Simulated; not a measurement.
# B, PBE0: a self-consistent calculation at fixed positions

Program: an electronic-structure code (development build), plane waves with its own PAW datasets. The system is an isolated atom, molecule or cluster in a periodic box.

## Input

Lengths are in Å, energies in eV and positions fractional. Keys for the starting density, mixing and convergence are left out.

```yaml
crystal:
  lattice:
    - [7.554175, 0.0, 0.0]
    - [0.0, 7.554175, 0.0]
    - [0.0, 0.0, 7.554175]
  atoms:
    - { symbol: B, position: [0.5, 0.5, 0.5], spin: 1.0 }
kpoints:
  mp_grid: { grid: [1, 1, 1], shift: [0, 0, 0] }
magnetization:
  spin_polarized: true
scf:
  occupations: { method: fermi_dirac }
hamiltonian:
  pseudopotentials: { kind: paw }
  xc: pbe0
basis:
  ecutwfc: 420
```

## Result

- Free energy: -149.8623 eV per cell, -149.8623 eV per atom (its zero depends on the PAW datasets)
- Energy extrapolated to zero smearing: -149.8623 eV per cell
- Valence electrons: 3
- k-points at the start of the run: 1
- Spin: collinear
- Total spin moment of the cell: about 1.0 μB

Electrons near each atom are the smooth valence density's integral over a sphere (radii in Å: B 1.15). The spheres may overlap, only waves up to 11 Å⁻¹ are summed, and the values aren't ionic charges. The spin moments are the program's own, from other spheres that don't overlap.

| Atom | Electrons | Spin moment, μB |
|---|---|---|
| B 1 | 1.89 | 1.00 |

Long-wave Fourier components of the smooth valence density, as its integral over the cell times exp(-iG·r), in electrons:

| h k l | d, Å | Re | Im |
|---|---|---|---|
| 0 0 1 | 7.554 | -2.57 | 0.00 |
| 0 1 0 | 7.554 | -2.55 | 0.00 |
| 1 0 0 | 7.554 | -2.54 | 0.00 |
| 0 1 1 | 5.342 | 2.29 | 0.00 |
| 0 1 -1 | 5.342 | 2.10 | 0.00 |
| 1 0 1 | 5.342 | 2.29 | 0.00 |
| 1 0 -1 | 5.342 | 2.08 | 0.00 |
| 1 1 0 | 5.342 | 2.05 | 0.00 |
| 1 -1 0 | 5.342 | 2.29 | 0.00 |
| 1 1 1 | 4.361 | -1.94 | 0.00 |
| 1 1 -1 | 4.361 | -1.60 | 0.00 |
| 1 -1 1 | 4.361 | -1.99 | 0.00 |
| 1 -1 -1 | 4.361 | -1.97 | 0.00 |
| 0 0 2 | 3.777 | 1.66 | 0.00 |

This state isn't known to be the ground state.
